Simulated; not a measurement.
# Sb2Be2Ca2, PBE: a self-consistent calculation at fixed positions

Program: an electronic-structure code (development build), plane waves with its own PAW datasets. The cell is a known structure type with other elements put in, then strained and with its atoms displaced. It was generated, and needn't be a real material.

## Input

Lengths are in Å, energies in eV and positions fractional. Keys for the starting density, mixing and convergence are left out.

```yaml
crystal:
  lattice:
    - [4.173922, 0.025723, 0.005623]
    - [-2.064684, 3.609727, 0.012741]
    - [0.012646, 0.04039, 9.3813]
  atoms:
    - { symbol: Sb, position: [0.307724, 0.619341, 0.262485] }
    - { symbol: Sb, position: [0.710799, 0.346273, 0.755261] }
    - { symbol: Be, position: [0.330056, 0.659752, 0.756981] }
    - { symbol: Be, position: [0.61175, 0.273434, 0.223675] }
    - { symbol: Ca, position: [0.996167, 0.0552, 0.979378] }
    - { symbol: Ca, position: [0.046144, 0.022078, 0.458906] }
kpoints:
  mp_grid: { grid: [5, 5, 2], shift: [0.0, 0.0, 0.5] }
magnetization:
  spin_polarized: false
scf:
  occupations: { method: fermi_dirac }
  lower_state_search: "off"
hamiltonian:
  pseudopotentials: { kind: paw }
  xc: pbe
basis:
  ecutwfc: 420
```

## Result

- Free energy: -16789.9122 eV per cell, -2798.3187 eV per atom (its zero depends on the PAW datasets)
- Energy extrapolated to zero smearing: -16789.8635 eV per cell
- Valence electrons: 54
- k-points at the start of the run: 25
- Spin: not polarised

Electrons near each atom are the smooth valence density's integral over a sphere (radii in Å: Sb 1.40, Be 1.31, Ca 1.40). The spheres may overlap, only waves up to 11 Å⁻¹ are summed, and the values aren't ionic charges.

| Atom | Electrons |
|---|---|
| Sb 1 | 13.34 |
| Sb 2 | 13.31 |
| Be 3 | 1.91 |
| Be 4 | 1.87 |
| Ca 5 | 8.44 |
| Ca 6 | 8.47 |

Long-wave Fourier components of the smooth valence density, as its integral over the cell times exp(-iG·r), in electrons:

| h k l | d, Å | Re | Im |
|---|---|---|---|
| 0 0 1 | 9.381 | -0.02 | -1.11 |
| 0 0 2 | 4.691 | -12.0 | 8.01 |
| 1 0 0 | 3.636 | 5.32 | -1.55 |
| 0 1 0 | 3.622 | -1.60 | -4.71 |
| 1 -1 0 | 3.597 | 0.76 | 3.17 |
| 1 0 1 | 3.398 | -17.5 | 3.56 |
| 0 1 1 | 3.389 | 13.5 | -1.69 |
| 1 0 -1 | 3.383 | 18.4 | 2.37 |
| 0 1 -1 | 3.369 | -13.1 | -2.62 |
| 1 -1 -1 | 3.361 | -14.7 | 5.60 |
| 1 -1 1 | 3.357 | 14.3 | -1.47 |
| 0 0 3 | 3.127 | 2.12 | -2.19 |
| 1 0 2 | 2.883 | 17.0 | 1.99 |
| 0 1 2 | 2.879 | 21.2 | 1.52 |

This state isn't known to be the ground state.
